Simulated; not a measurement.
# Pt4Zr4Ge4, r2SCAN: a self-consistent calculation at fixed positions

Program: an electronic-structure code (development build), plane waves with its own PAW datasets. The cell is a known structure type with other elements put in, at an estimated volume, with no exact symmetry. It was generated, and needn't be a real material.

## Input

Lengths are in Å, energies in eV and positions fractional. Keys for the starting density, mixing and convergence are left out.

```yaml
crystal:
  lattice:
    - [6.57639037, 0.00299919, -0.14600748]
    - [0.00179121, 3.8614205, 0.01596175]
    - [-0.16808426, 0.03077582, 7.46706546]
  atoms:
    - { symbol: Pt, position: [0.145677, 0.231436, 0.06172] }
    - { symbol: Pt, position: [0.357814, 0.764695, 0.56432] }
    - { symbol: Pt, position: [0.641789, 0.233133, 0.437593] }
    - { symbol: Pt, position: [0.858334, 0.726159, 0.928056] }
    - { symbol: Zr, position: [0.035851, 0.234114, 0.679362] }
    - { symbol: Zr, position: [0.469848, 0.725549, 0.17755] }
    - { symbol: Zr, position: [0.513071, 0.242713, 0.818158] }
    - { symbol: Zr, position: [0.979145, 0.731475, 0.316906] }
    - { symbol: Ge, position: [0.26086, 0.231761, 0.389035] }
    - { symbol: Ge, position: [0.247313, 0.734184, 0.873627] }
    - { symbol: Ge, position: [0.766396, 0.251451, 0.129869] }
    - { symbol: Ge, position: [0.748132, 0.768952, 0.610936] }
kpoints:
  mp_grid: { grid: [3, 5, 3], shift: [0.0, 0.0, 0.0] }
magnetization:
  spin_polarized: false
scf:
  occupations: { method: tetrahedron }
  lower_state_search: "off"
hamiltonian:
  pseudopotentials: { kind: paw }
  xc: r2scan
basis:
  ecutwfc: 500
```

## Result

- Free energy: -84149.9515 eV per cell, -7012.4960 eV per atom (its zero depends on the PAW datasets)
- Valence electrons: 176
- k-points at the start of the run: 23
- Spin: not polarised

Electrons near each atom are the smooth valence density's integral over a sphere (radii in Å: Pt 1.40, Zr 1.40, Ge 1.40). The spheres may overlap, only waves up to 11 Å⁻¹ are summed, and the values aren't ionic charges.

| Atom | Electrons |
|---|---|
| Pt 1 | 17.36 |
| Pt 2 | 17.49 |
| Pt 3 | 17.44 |
| Pt 4 | 17.31 |
| Zr 5 | 10.20 |
| Zr 6 | 10.11 |
| Zr 7 | 10.14 |
| Zr 8 | 10.18 |
| Ge 9 | 13.82 |
| Ge 10 | 13.79 |
| Ge 11 | 13.64 |
| Ge 12 | 13.77 |

Long-wave Fourier components of the smooth valence density, as the integral over the cell of the density times exp(-iG·r), in electrons:

| h k l | d, Å | Re | Im |
|---|---|---|---|
| 0 0 1 | 7.461 | -2.00 | 0.97 |
| 1 0 0 | 6.571 | 0.14 | -2.32 |
| 1 0 -1 | 5.045 | 18.6 | -0.66 |
| 1 0 1 | 4.826 | 22.3 | -1.04 |
| 0 1 0 | 3.861 | 2.60 | -0.20 |
| 0 0 2 | 3.731 | 19.2 | 0.46 |
| 0 1 1 | 3.441 | -28.5 | 0.66 |
| 0 1 -1 | 3.418 | 17.4 | -0.46 |
| 1 1 0 | 3.331 | -1.89 | -1.25 |
| 1 -1 0 | 3.327 | -0.71 | -1.60 |
| 1 0 -2 | 3.308 | -11.4 | -0.03 |
| 2 0 0 | 3.286 | -26.2 | 3.24 |
| 1 0 2 | 3.184 | 9.56 | -1.03 |
| 1 -1 -1 | 3.073 | 3.73 | -1.37 |

This state isn't known to be the ground state.
